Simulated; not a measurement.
# B5H9Hg, r2SCAN: a self-consistent calculation at fixed positions

Program: an electronic-structure code (development build), plane waves with its own PAW datasets. The cell is a crystal's, with a point defect. It was generated, and needn't be a real material.

## Input

Lengths are in Å, energies in eV and positions fractional. Keys for the starting density, mixing and convergence are left out.

```yaml
crystal:
  lattice:
    - [-0.018475, -0.021275, 5.801142]
    - [3.948299, -3.918762, 2.902434]
    - [3.967592, 3.91958, -2.927022]
  atoms:
    - { symbol: B, position: [0.181584, 0.005236, 0.000747] }
    - { symbol: H, position: [0.079468, 0.333295, 0.340087] }
    - { symbol: H, position: [0.40723, 0.71195, 0.352507] }
    - { symbol: H, position: [0.095519, 0.680187, 0.693629] }
    - { symbol: H, position: [0.769219, 0.33561, 0.681231] }
    - { symbol: H, position: [0.402781, 0.019087, 0.98302] }
    - { symbol: B, position: [0.012924, 0.187162, 0.193014] }
    - { symbol: B, position: [0.16471, 0.813178, 0.172048] }
    - { symbol: B, position: [0.021691, 0.815981, 0.849703] }
    - { symbol: B, position: [0.830919, 0.188493, 0.843213] }
    - { symbol: H, position: [0.959136, 0.987985, 0.255127] }
    - { symbol: H, position: [0.94414, 0.723773, 0.991544] }
    - { symbol: H, position: [0.713085, 0.001283, 0.742574] }
    - { symbol: H, position: [0.714074, 0.264516, 0.009052] }
    - { symbol: Hg, position: [0.828786, 0.670737, 0.271207] }
kpoints:
  mp_grid: { grid: [4, 3, 3], shift: [0.5, 0.5, 0.0] }
magnetization:
  spin_polarized: false
scf:
  occupations: { method: fermi_dirac, width: 0.0186 }
  lower_state_search: "off"
hamiltonian:
  pseudopotentials: { kind: paw }
  xc: r2scan
basis:
  ecutwfc: 500
```

## Result

- Free energy: -14750.0774 eV per cell, -983.3385 eV per atom (its zero depends on the PAW datasets)
- Energy extrapolated to zero smearing: -14750.0774 eV per cell
- Valence electrons: 44
- k-points at the start of the run: 18
- Spin: not polarised

Electrons near each atom are the smooth valence density's integral over a sphere (radii in Å: B 1.15, H 0.66, Hg 1.40). The spheres may overlap, only waves up to 11 Å⁻¹ are summed, and the values aren't ionic charges.

| Atom | Electrons |
|---|---|
| B 1 | 3.42 |
| H 2 | 0.78 |
| H 3 | 0.71 |
| H 4 | 0.73 |
| H 5 | 0.68 |
| H 6 | 0.66 |
| B 7 | 3.05 |
| B 8 | 3.12 |
| B 9 | 3.23 |
| B 10 | 3.12 |
| H 11 | 0.68 |
| H 12 | 0.66 |
| H 13 | 0.66 |
| H 14 | 0.72 |
| Hg 15 | 18.65 |

Long-wave Fourier components of the smooth valence density, as its integral over the cell times exp(-iG·r), in electrons:

| h k l | d, Å | Re | Im |
|---|---|---|---|
| 0 0 1 | 5.562 | 5.54 | -17.2 |
| 0 1 0 | 5.561 | -1.20 | 15.1 |
| 1 0 -1 | 4.693 | -7.02 | 5.08 |
| 1 1 -1 | 4.675 | 9.92 | -17.1 |
| 1 1 0 | 4.665 | -8.48 | -1.59 |
| 1 0 0 | 4.642 | 16.2 | 12.8 |
| 0 1 1 | 3.958 | 18.7 | 5.13 |
| 0 1 -1 | 3.909 | -7.56 | -8.57 |
| 1 0 -2 | 3.028 | -4.67 | -13.6 |
| 1 -1 -1 | 3.019 | 7.92 | 6.88 |
| 1 2 0 | 3.013 | 3.82 | -11.8 |
| 1 1 -2 | 3.012 | 10.6 | 2.26 |
| 1 1 1 | 3.005 | 0.44 | 12.0 |
| 1 2 -1 | 3.005 | 7.84 | 6.44 |

This state isn't known to be the ground state.
